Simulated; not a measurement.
# As4Ag6, LDA: a self-consistent calculation at fixed positions

Program: an electronic-structure code (development build), plane waves with its own PAW datasets. The cell is a known structure type with other elements put in, at an estimated volume. It was generated, and needn't be a real material.

## Input

Lengths are in Å, energies in eV and positions fractional. Keys for the starting density, mixing and convergence are left out.

```yaml
crystal:
  lattice:
    - [0.0, 3.554159, 0.0]
    - [6.345702, -1.77708, 0.0]
    - [0.77193, 0.0, -8.718065]
  atoms:
    - { symbol: As, position: [0.6129, 0.2258, 0.5596] }
    - { symbol: As, position: [0.3871, 0.7742, 0.4404] }
    - { symbol: As, position: [0.201, 0.402, 0.8592] }
    - { symbol: As, position: [0.799, 0.598, 0.1408] }
    - { symbol: Ag, position: [0.0289, 0.0578, 0.7116] }
    - { symbol: Ag, position: [0.9711, 0.9422, 0.2884] }
    - { symbol: Ag, position: [0.778, 0.556, 0.6594] }
    - { symbol: Ag, position: [0.222, 0.444, 0.3406] }
    - { symbol: Ag, position: [0.3747, 0.7494, 0.9637] }
    - { symbol: Ag, position: [0.6253, 0.2506, 0.0363] }
kpoints:
  mp_grid: { grid: [5, 3, 2], shift: [0.0, 0.0, 0.0] }
magnetization:
  spin_polarized: false
scf:
  occupations: { method: fermi_dirac, width: 0.0434 }
  lower_state_search: "off"
hamiltonian:
  pseudopotentials: { kind: paw }
  xc: lda
basis:
  ecutwfc: 420
```

## Result

- Free energy: -63838.0962 eV per cell, -6383.8096 eV per atom (its zero depends on the PAW datasets)
- Energy extrapolated to zero smearing: -63838.0779 eV per cell
- Valence electrons: 174
- k-points at the start of the run: 16
- Spin: not polarised

Electrons near each atom are the smooth valence density's integral over a sphere (radii in Å: As 1.40, Ag 1.40). The spheres may overlap, only waves up to 11 Å⁻¹ are summed, and the values aren't ionic charges.

| Atom | Electrons |
|---|---|
| As 1 | 14.22 |
| As 2 | 14.22 |
| As 3 | 14.22 |
| As 4 | 14.22 |
| Ag 5 | 18.18 |
| Ag 6 | 18.18 |
| Ag 7 | 18.21 |
| Ag 8 | 18.21 |
| Ag 9 | 18.17 |
| Ag 10 | 18.17 |

Long-wave Fourier components of the smooth valence density, as its integral over the cell times exp(-iG·r), in electrons:

| h k l | d, Å | Re | Im |
|---|---|---|---|
| 0 0 1 | 8.718 | -1.38 | 0.00 |
| 0 1 0 | 6.321 | -18.2 | 0.00 |
| 0 1 1 | 5.346 | 7.45 | 0.00 |
| 0 1 -1 | 4.915 | -22.7 | 0.00 |
| 0 0 2 | 4.359 | 0.47 | 0.00 |
| 0 1 2 | 3.746 | -17.3 | 0.00 |
| 0 1 -2 | 3.449 | 4.26 | 0.00 |
| 1 0 0 | 3.421 | 2.50 | 0.00 |
| 1 -1 0 | 3.421 | 2.50 | 0.00 |
| 1 0 1 | 3.211 | -10.5 | 0.00 |
| 1 -1 -1 | 3.211 | -10.5 | 0.00 |
| 0 2 0 | 3.160 | 0.47 | 0.00 |
| 1 0 -1 | 3.159 | -5.38 | 0.00 |
| 1 -1 1 | 3.159 | -5.38 | 0.00 |

This state isn't known to be the ground state.
